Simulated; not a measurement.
# ClSm, B3LYP: a self-consistent calculation at fixed positions

Program: an electronic-structure code (development build), plane waves with its own PAW datasets. The cell is a known structure type with other elements put in, then strained and with its atoms displaced. It was generated, and needn't be a real material.

## Input

Lengths are in Å, energies in eV and positions fractional. Keys for the starting density, mixing and convergence are left out.

```yaml
crystal:
  lattice:
    - [-0.014689, 2.900786, 2.906836]
    - [2.896485, -0.000366, 2.892512]
    - [2.901535, 2.891512, -0.005415]
  atoms:
    - { symbol: Cl, position: [0.984768, 0.005494, 0.02035], spin: 0.0 }
    - { symbol: Sm, position: [0.44474, 0.480145, 0.474827], spin: 5.0 }
kpoints:
  mp_grid: { grid: [3, 3, 3], shift: [0, 0, 0] }
magnetization:
  spin_polarized: true
scf:
  occupations: { method: fermi_dirac }
hamiltonian:
  pseudopotentials: { kind: paw }
  xc: b3lyp
basis:
  ecutwfc: 420
```

## Result

The hybrid ran on the mesh above. Its free energy and density were then corrected to a 5×5×5 mesh, by adding the change that a BLYP run showed between the two meshes.

- Free energy: -9346.0358 eV per cell, -4673.0179 eV per atom (its zero depends on the PAW datasets)
- Valence electrons: 23
- k-points at the start of the run: 14
- Spin: collinear
- Total spin moment of the cell: about 6.3 μB

Electrons near each atom are the smooth valence density's integral over a sphere (radii in Å: Cl 1.28, Sm 1.40). The spheres may overlap, only waves up to 11 Å⁻¹ are summed, and the values aren't ionic charges. The spin moments are the program's own, from other spheres that don't overlap.

| Atom | Electrons | Spin moment, μB |
|---|---|---|
| Cl 1 | 6.39 | 0.03 |
| Sm 2 | 13.94 | 5.85 |

Long-wave Fourier components of the smooth valence density, as its integral over the cell times exp(-iG·r), in electrons:

| h k l | d, Å | Re | Im |
|---|---|---|---|
| 1 0 0 | 3.365 | -5.15 | -2.97 |
| 0 0 1 | 3.351 | -5.62 | -2.09 |
| 0 1 0 | 3.343 | -5.62 | -1.37 |
| 1 1 1 | 3.343 | -3.85 | -6.03 |
| 0 1 1 | 2.906 | 11.6 | 1.86 |
| 1 1 0 | 2.902 | 11.0 | 4.11 |
| 1 0 1 | 2.896 | 10.8 | 4.04 |
| 1 0 -1 | 2.061 | 6.96 | 1.39 |
| 1 -1 0 | 2.055 | 6.88 | 1.41 |
| 2 1 1 | 2.053 | 4.64 | 4.57 |
| 1 1 2 | 2.048 | 5.38 | 3.55 |
| 0 1 -1 | 2.047 | 6.98 | -0.04 |
| 1 2 1 | 2.047 | 5.52 | 3.56 |
| 1 -1 -1 | 1.757 | -3.30 | -0.07 |

This state isn't known to be the ground state. A hybrid can settle in a wrong state on a partly filled d or f shell, so these values are doubtful.
